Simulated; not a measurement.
# Sr2N2O6, PBE: a self-consistent calculation at fixed positions

Program: an electronic-structure code (development build), plane waves with its own PAW datasets. The cell is a known structure type with other elements put in, then strained and with its atoms displaced. It was generated, and needn't be a real material.

## Input

Lengths are in Å, energies in eV and positions fractional. Keys for the starting density, mixing and convergence are left out.

```yaml
crystal:
  lattice:
    - [5.235942, -0.013906, 0.056998]
    - [-2.630014, 4.647703, -0.00495]
    - [-2.558442, 1.584184, 5.997195]
  atoms:
    - { symbol: Sr, position: [0.020442, 0.008766, 0.003318] }
    - { symbol: Sr, position: [0.504309, 0.492279, 0.504182] }
    - { symbol: "N", position: [0.238281, 0.743166, 0.745405] }
    - { symbol: "N", position: [0.74437, 0.238197, 0.263791] }
    - { symbol: O, position: [0.48604, 0.734692, 0.745515] }
    - { symbol: O, position: [0.249429, 0.993584, 0.754339] }
    - { symbol: O, position: [0.001131, 0.503452, 0.763219] }
    - { symbol: O, position: [0.520203, 0.252894, 0.248144] }
    - { symbol: O, position: [0.771307, 0.998788, 0.250566] }
    - { symbol: O, position: [0.974564, 0.490115, 0.245698] }
kpoints:
  mp_grid: { grid: [4, 4, 3], shift: [0.5, 0.0, 0.5] }
magnetization:
  spin_polarized: false
scf:
  occupations: { method: fermi_dirac }
  lower_state_search: "off"
hamiltonian:
  pseudopotentials: { kind: paw }
  xc: pbe
basis:
  ecutwfc: 420
```

## Result

- Free energy: -11257.2245 eV per cell, -1125.7224 eV per atom (its zero depends on the PAW datasets)
- Energy extrapolated to zero smearing: -11257.1201 eV per cell
- Valence electrons: 66
- k-points at the start of the run: 24
- Spin: not polarised

Electrons near each atom are the smooth valence density's integral over a sphere (radii in Å: Sr 1.40, N 1.02, O 0.95). The spheres may overlap, only waves up to 11 Å⁻¹ are summed, and the values aren't ionic charges.

| Atom | Electrons |
|---|---|
| Sr 1 | 8.08 |
| Sr 2 | 8.04 |
| N 3 | 6.32 |
| N 4 | 6.63 |
| O 5 | 5.90 |
| O 6 | 5.90 |
| O 7 | 6.01 |
| O 8 | 6.22 |
| O 9 | 5.80 |
| O 10 | 5.98 |

Long-wave Fourier components of the smooth valence density, as its integral over the cell times exp(-iG·r), in electrons:

| h k l | d, Å | Re | Im |
|---|---|---|---|
| 0 0 1 | 6.017 | 0.18 | 0.07 |
| 0 1 0 | 4.483 | -0.43 | -0.62 |
| 1 0 0 | 4.436 | 0.89 | 0.31 |
| 1 -1 -1 | 4.416 | 0.00 | -0.08 |
| 0 1 1 | 4.144 | -6.19 | -1.15 |
| 1 -1 0 | 4.100 | -5.13 | -1.46 |
| 1 0 -1 | 4.024 | -6.48 | -0.69 |
| 1 0 1 | 3.242 | 28.0 | -1.58 |
| 0 1 -1 | 3.219 | 25.7 | 0.93 |
| 1 -1 -2 | 3.189 | 24.9 | 1.11 |
| 0 0 2 | 3.008 | -23.1 | 0.33 |
| 0 1 2 | 2.864 | 1.19 | -0.59 |
| 1 -1 1 | 2.852 | -0.23 | -0.60 |
| 1 0 -2 | 2.796 | -0.15 | -2.00 |

This state isn't known to be the ground state.
